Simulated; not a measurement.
# Cr3F3In3, r2SCAN: a self-consistent calculation at fixed positions

Program: an electronic-structure code (development build), plane waves with its own PAW datasets. The cell is a known structure type with other elements put in, at an estimated volume. It was generated, and needn't be a real material.

## Input

Lengths are in Å, energies in eV and positions fractional. Keys for the starting density, mixing and convergence are left out.

```yaml
crystal:
  lattice:
    - [6.62215983, 0.0, 0.0]
    - [-3.31107992, 5.73496246, 0.0]
    - [0.0, 0.0, 3.60778685]
  atoms:
    - { symbol: Cr, position: [0.3333, 0.6667, 0.0] }
    - { symbol: Cr, position: [0.6667, 0.3333, 0.0] }
    - { symbol: Cr, position: [0.0, 0.0, 0.5] }
    - { symbol: F, position: [0.585, 0.0, 0.5] }
    - { symbol: F, position: [0.415, 0.415, 0.5] }
    - { symbol: F, position: [0.0, 0.585, 0.5] }
    - { symbol: In, position: [0.245, 0.0, 0.0] }
    - { symbol: In, position: [0.755, 0.755, 0.0] }
    - { symbol: In, position: [0.0, 0.245, 0.0] }
kpoints:
  mp_grid: { grid: [3, 3, 5], shift: [0.0, 0.0, 0.0] }
magnetization:
  spin_polarized: false
scf:
  occupations: { method: fermi_dirac }
  lower_state_search: "off"
hamiltonian:
  pseudopotentials: { kind: paw }
  xc: r2scan
basis:
  ecutwfc: 500
```

## Result

- Free energy: -29397.6642 eV per cell, -3266.4071 eV per atom (its zero depends on the PAW datasets)
- Energy extrapolated to zero smearing: -29397.4894 eV per cell
- Valence electrons: 102
- k-points at the start of the run: 12
- Spin: not polarised

Electrons near each atom are the smooth valence density's integral over a sphere (radii in Å: Cr 1.40, F 0.96, In 1.40). The spheres may overlap, only waves up to 11 Å⁻¹ are summed, and the values aren't ionic charges.

| Atom | Electrons |
|---|---|
| Cr 1 | 12.97 |
| Cr 2 | 12.97 |
| Cr 3 | 13.91 |
| F 4 | 6.63 |
| F 5 | 6.63 |
| F 6 | 6.63 |
| In 7 | 11.93 |
| In 8 | 11.93 |
| In 9 | 11.93 |

Long-wave Fourier components of the smooth valence density, as its integral over the cell times exp(-iG·r), in electrons:

| h k l | d, Å | Re | Im |
|---|---|---|---|
| 0 1 0 | 5.735 | 7.03 | 0.00 |
| 1 0 0 | 5.735 | 7.03 | 0.00 |
| 1 -1 0 | 5.735 | 7.01 | 0.00 |
| 0 0 1 | 3.608 | 18.9 | 0.00 |
| 1 1 0 | 3.311 | 15.0 | -5.13 |
| 1 -2 0 | 3.311 | 15.0 | -5.13 |
| 2 -1 0 | 3.311 | 15.0 | 5.13 |
| 0 1 1 | 3.054 | -6.88 | 0.00 |
| 0 1 -1 | 3.054 | -6.88 | 0.00 |
| 1 0 1 | 3.054 | -6.88 | 0.00 |
| 1 0 -1 | 3.054 | -6.88 | 0.00 |
| 1 -1 1 | 3.054 | -6.89 | 0.00 |
| 1 -1 -1 | 3.054 | -6.89 | 0.00 |
| 0 2 0 | 2.868 | 3.47 | 0.00 |

This state isn't known to be the ground state.
